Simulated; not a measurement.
# YbK, PBE: a self-consistent calculation at fixed positions

Program: an electronic-structure code (development build), plane waves with its own PAW datasets. The cell is a known structure type with other elements put in, then strained and with its atoms displaced. It was generated, and needn't be a real material.

## Input

Lengths are in Å, energies in eV and positions fractional. Keys for the starting density, mixing and convergence are left out.

```yaml
crystal:
  lattice:
    - [0.024569, 3.07207, 3.036721]
    - [3.068361, -0.039723, 3.101013]
    - [3.056532, 3.124533, -0.027894]
  atoms:
    - { symbol: Yb, position: [0.918166, 0.005582, 0.050654] }
    - { symbol: K, position: [0.442079, 0.519529, 0.534421] }
kpoints:
  mp_grid: { grid: [5, 5, 5], shift: [0.0, 0.5, 0.5] }
magnetization:
  spin_polarized: false
scf:
  occupations: { method: fermi_dirac }
  lower_state_search: "off"
hamiltonian:
  pseudopotentials: { kind: paw }
  xc: pbe
basis:
  ecutwfc: 420
```

## Result

- Free energy: -15330.3156 eV per cell, -7665.1578 eV per atom (its zero depends on the PAW datasets)
- Energy extrapolated to zero smearing: -15330.2655 eV per cell
- Valence electrons: 33
- k-points at the start of the run: 63
- Spin: not polarised

Electrons near each atom are the smooth valence density's integral over a sphere (radii in Å: Yb 1.40, K 1.40). The spheres may overlap, only waves up to 11 Å⁻¹ are summed, and the values aren't ionic charges.

| Atom | Electrons |
|---|---|
| Yb 1 | 22.08 |
| K 2 | 8.06 |

Long-wave Fourier components of the smooth valence density, as its integral over the cell times exp(-iG·r), in electrons:

| h k l | d, Å | Re | Im |
|---|---|---|---|
| 0 1 0 | 3.604 | 12.3 | 0.07 |
| 0 0 1 | 3.586 | 11.5 | -4.41 |
| 1 1 1 | 3.544 | 12.0 | 2.73 |
| 1 0 0 | 3.506 | 10.2 | 6.76 |
| 1 0 1 | 3.117 | 21.5 | 4.01 |
| 1 1 0 | 3.082 | 19.6 | 8.87 |
| 0 1 1 | 3.050 | 20.2 | -7.38 |
| 0 1 -1 | 2.225 | 16.4 | 4.06 |
| 1 1 2 | 2.185 | 16.4 | -2.72 |
| 1 2 1 | 2.181 | 16.4 | 1.31 |
| 1 -1 0 | 2.175 | 14.2 | 8.43 |
| 2 1 1 | 2.160 | 13.3 | 9.41 |
| 1 0 -1 | 2.155 | 11.6 | 11.4 |
| 1 0 2 | 1.890 | 8.52 | -1.20 |

This state isn't known to be the ground state.
